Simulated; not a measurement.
# CsTa3O10Ca2, LDA: a self-consistent calculation at fixed positions

Program: an electronic-structure code (development build), plane waves with its own PAW datasets. The cell is strained, with displaced atoms. It was generated, and needn't be a real material.

## Input

Lengths are in Å, energies in eV and positions fractional. Keys for the starting density, mixing and convergence are left out.

```yaml
crystal:
  lattice:
    - [3.85123793, 0.03908243, -0.02430551]
    - [0.03908243, 3.80538485, -0.07921404]
    - [-0.09590301, -0.31255727, 15.12481824]
  atoms:
    - { symbol: Cs, position: [0.48773194, 0.504615, 0.50076155] }
    - { symbol: Ta, position: [0.02274836, 0.99701148, 0.99067082] }
    - { symbol: Ta, position: [0.97904322, 0.00090919, 0.28580514] }
    - { symbol: Ta, position: [0.00500937, 0.96837206, 0.72029672] }
    - { symbol: O, position: [0.00582776, 0.47848968, 0.25667531] }
    - { symbol: O, position: [0.50888896, 0.95632952, 0.25584809] }
    - { symbol: O, position: [0.0066322, 0.47536081, 0.73746036] }
    - { symbol: O, position: [0.50815201, 0.97995346, 0.74465096] }
    - { symbol: O, position: [0.97577119, 0.98558637, 0.13002479] }
    - { symbol: O, position: [0.01899909, 0.96707138, 0.87349819] }
    - { symbol: O, position: [0.99057539, 0.9805237, 0.39485001] }
    - { symbol: O, position: [0.00317442, 0.00513938, 0.61294039] }
    - { symbol: Ca, position: [0.47755964, 0.50108045, 0.1547317] }
    - { symbol: Ca, position: [0.48963775, 0.53275106, 0.85618534] }
    - { symbol: O, position: [0.99430937, 0.4833464, 0.00615022] }
    - { symbol: O, position: [0.49219558, 0.99962392, 0.99591141] }
kpoints:
  mp_grid: { grid: [5, 5, 2], shift: [0.5, 0.0, 0.5] }
magnetization:
  spin_polarized: false
scf:
  occupations: { method: fermi_dirac, width: 0.1315 }
  lower_state_search: "off"
hamiltonian:
  pseudopotentials: { kind: paw }
  xc: lda
basis:
  ecutwfc: 420
```

## Result

- Free energy: -43670.2644 eV per cell, -2729.3915 eV per atom (its zero depends on the PAW datasets)
- Energy extrapolated to zero smearing: -43670.2641 eV per cell
- Valence electrons: 128
- k-points at the start of the run: 25
- Spin: not polarised

Electrons near each atom are the smooth valence density's integral over a sphere (radii in Å: Cs 1.40, Ta 1.40, O 0.95, Ca 1.40). The spheres may overlap, only waves up to 11 Å⁻¹ are summed, and the values aren't ionic charges.

| Atom | Electrons |
|---|---|
| Cs 1 | 6.68 |
| Ta 2 | 12.83 |
| Ta 3 | 12.83 |
| Ta 4 | 13.02 |
| O 5 | 5.83 |
| O 6 | 5.82 |
| O 7 | 5.84 |
| O 8 | 5.81 |
| O 9 | 5.64 |
| O 10 | 5.86 |
| O 11 | 5.89 |
| O 12 | 5.91 |
| Ca 13 | 8.48 |
| Ca 14 | 8.45 |
| O 15 | 5.83 |
| O 16 | 5.85 |

Long-wave Fourier components of the smooth valence density, as its integral over the cell times exp(-iG·r), in electrons:

| h k l | d, Å | Re | Im |
|---|---|---|---|
| 0 0 1 | 15.114 | 20.1 | 0.47 |
| 0 0 2 | 7.557 | -17.1 | 1.62 |
| 0 0 3 | 5.038 | 11.2 | 2.32 |
| 1 0 0 | 3.850 | 27.1 | -1.63 |
| 0 1 0 | 3.802 | 26.8 | 5.27 |
| 0 0 4 | 3.779 | 22.8 | 4.28 |
| 1 0 -1 | 3.742 | -2.17 | -2.47 |
| 0 1 -1 | 3.724 | 2.48 | -0.49 |
| 1 0 1 | 3.721 | 2.28 | -1.36 |
| 0 1 1 | 3.652 | -1.05 | 2.06 |
| 0 1 -2 | 3.454 | -2.37 | -4.51 |
| 1 0 -2 | 3.448 | -4.88 | -1.78 |
| 1 0 2 | 3.414 | -4.47 | -1.82 |
| 0 1 2 | 3.342 | -6.41 | -0.23 |

This state isn't known to be the ground state.
